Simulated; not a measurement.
# MgPd, a composed functional: a self-consistent calculation at fixed positions

Program: an electronic-structure code (development build), plane waves with its own PAW datasets. The cell is a known structure type with other elements put in, at an estimated volume. It was generated, and needn't be a real material.

## Input

Lengths are in Å, energies in eV and positions fractional. Keys for the starting density, mixing and convergence are left out.

```yaml
crystal:
  lattice:
    - [3.08934913, 0.0, 0.0]
    - [0.0, 3.08934913, 0.0]
    - [0.0, 0.0, 3.08934913]
  atoms:
    - { symbol: Mg, position: [0.5, 0.5, 0.5] }
    - { symbol: Pd, position: [0.0, 0.0, 0.0], spin: 1.0 }
kpoints:
  mp_grid: { grid: [6, 6, 6], shift: [0, 0, 0] }
magnetization:
  spin_polarized: true
scf:
  occupations: { method: fermi_dirac }
hamiltonian:
  pseudopotentials: { kind: paw }
  xc: { preset: r2scan0, exx: 0.208 }
basis:
  ecutwfc: 500
```

## Result

- Free energy: -8912.5151 eV per cell, -4456.2576 eV per atom (its zero depends on the PAW datasets)
- Energy extrapolated to zero smearing: -8912.5053 eV per cell
- Valence electrons: 28
- k-points at the start of the run: 20
- Spin: collinear
- Total spin moment of the cell: about 0.1 μB

Electrons near each atom are the smooth valence density's integral over a sphere (radii in Å: Mg 1.40, Pd 1.40). The spheres may overlap, only waves up to 11 Å⁻¹ are summed, and the values aren't ionic charges. The spin moments are the program's own, from other spheres that don't overlap.

| Atom | Electrons | Spin moment, μB |
|---|---|---|
| Mg 1 | 9.36 | 0.02 |
| Pd 2 | 17.44 | 0.02 |

Long-wave Fourier components of the smooth valence density, as its integral over the cell times exp(-iG·r), in electrons:

| h k l | d, Å | Re | Im |
|---|---|---|---|
| 0 0 1 | 3.089 | 4.77 | 0.00 |
| 0 1 0 | 3.089 | 4.77 | 0.00 |
| 1 0 0 | 3.089 | 4.77 | 0.00 |
| 0 1 1 | 2.184 | 14.4 | 0.00 |
| 0 1 -1 | 2.184 | 14.4 | 0.00 |
| 1 0 1 | 2.184 | 14.4 | 0.00 |
| 1 0 -1 | 2.184 | 14.4 | 0.00 |
| 1 1 0 | 2.184 | 14.4 | 0.00 |
| 1 -1 0 | 2.184 | 14.4 | 0.00 |
| 1 1 1 | 1.784 | 0.78 | 0.00 |
| 1 1 -1 | 1.784 | 0.78 | 0.00 |
| 1 -1 1 | 1.784 | 0.78 | 0.00 |
| 1 -1 -1 | 1.784 | 0.78 | 0.00 |
| 0 0 2 | 1.545 | 9.26 | 0.00 |

This state isn't known to be the ground state.
